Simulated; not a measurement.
# BaF6P, HSE06: a self-consistent calculation at fixed positions

Program: an electronic-structure code (development build), plane waves with its own PAW datasets. The cell is a known structure type with other elements put in, at an estimated volume. It was generated, and needn't be a real material.

## Input

Lengths are in Å, energies in eV and positions fractional. Keys for the starting density, mixing and convergence are left out.

```yaml
crystal:
  lattice:
    - [3.756575, 2.168858, 2.439108]
    - [-3.756575, 2.168858, 2.439108]
    - [0.0, -4.337717, 2.439108]
  atoms:
    - { symbol: Ba, position: [0.5, 0.5, 0.5] }
    - { symbol: F, position: [0.26, 0.897, 0.26] }
    - { symbol: F, position: [0.26, 0.26, 0.897] }
    - { symbol: F, position: [0.897, 0.26, 0.26] }
    - { symbol: F, position: [0.74, 0.103, 0.74] }
    - { symbol: F, position: [0.103, 0.74, 0.74] }
    - { symbol: F, position: [0.74, 0.74, 0.103] }
    - { symbol: P, position: [0.0, 0.0, 0.0] }
kpoints:
  mp_grid: { grid: [2, 2, 2], shift: [0, 0, 0] }
magnetization:
  spin_polarized: false
scf:
  occupations: { method: fermi_dirac, width: 0.0112 }
hamiltonian:
  pseudopotentials: { kind: paw }
  xc: hse06
basis:
  ecutwfc: 420
```

## Result

The hybrid ran on the mesh above. Its free energy and density were then corrected to a 4×4×4 mesh, by adding the change that a PBE run showed between the two meshes.

- Free energy: -11563.5459 eV per cell, -1445.4432 eV per atom (its zero depends on the PAW datasets)
- Valence electrons: 57
- k-points at the start of the run: 4
- Spin: not polarised

Electrons near each atom are the smooth valence density's integral over a sphere (radii in Å: Ba 1.40, F 0.96, P 1.39). The spheres may overlap, only waves up to 11 Å⁻¹ are summed, and the values aren't ionic charges.

| Atom | Electrons |
|---|---|
| Ba 1 | 7.27 |
| F 2 | 6.72 |
| F 3 | 6.72 |
| F 4 | 6.72 |
| F 5 | 6.72 |
| F 6 | 6.72 |
| F 7 | 6.72 |
| P 8 | 5.54 |

Long-wave Fourier components of the smooth valence density, as its integral over the cell times exp(-iG·r), in electrons:

| h k l | d, Å | Re | Im |
|---|---|---|---|
| 0 0 1 | 4.862 | 5.43 | 0.00 |
| 0 1 0 | 4.862 | 5.43 | 0.00 |
| 1 0 0 | 4.862 | 5.43 | 0.00 |
| 0 1 -1 | 3.757 | 3.17 | 0.00 |
| 1 0 -1 | 3.757 | 3.17 | 0.00 |
| 1 -1 0 | 3.757 | 3.17 | 0.00 |
| 1 0 1 | 3.189 | 6.65 | 0.00 |
| 1 1 0 | 3.189 | 6.65 | 0.00 |
| 0 1 1 | 3.189 | 6.65 | 0.00 |
| 1 1 -1 | 2.973 | 7.53 | 0.00 |
| 1 -1 -1 | 2.973 | 7.53 | 0.00 |
| 1 -1 1 | 2.973 | 7.53 | 0.00 |
| 1 1 1 | 2.439 | -26.4 | 0.00 |
| 0 0 2 | 2.431 | -13.4 | 0.00 |

This state isn't known to be the ground state.
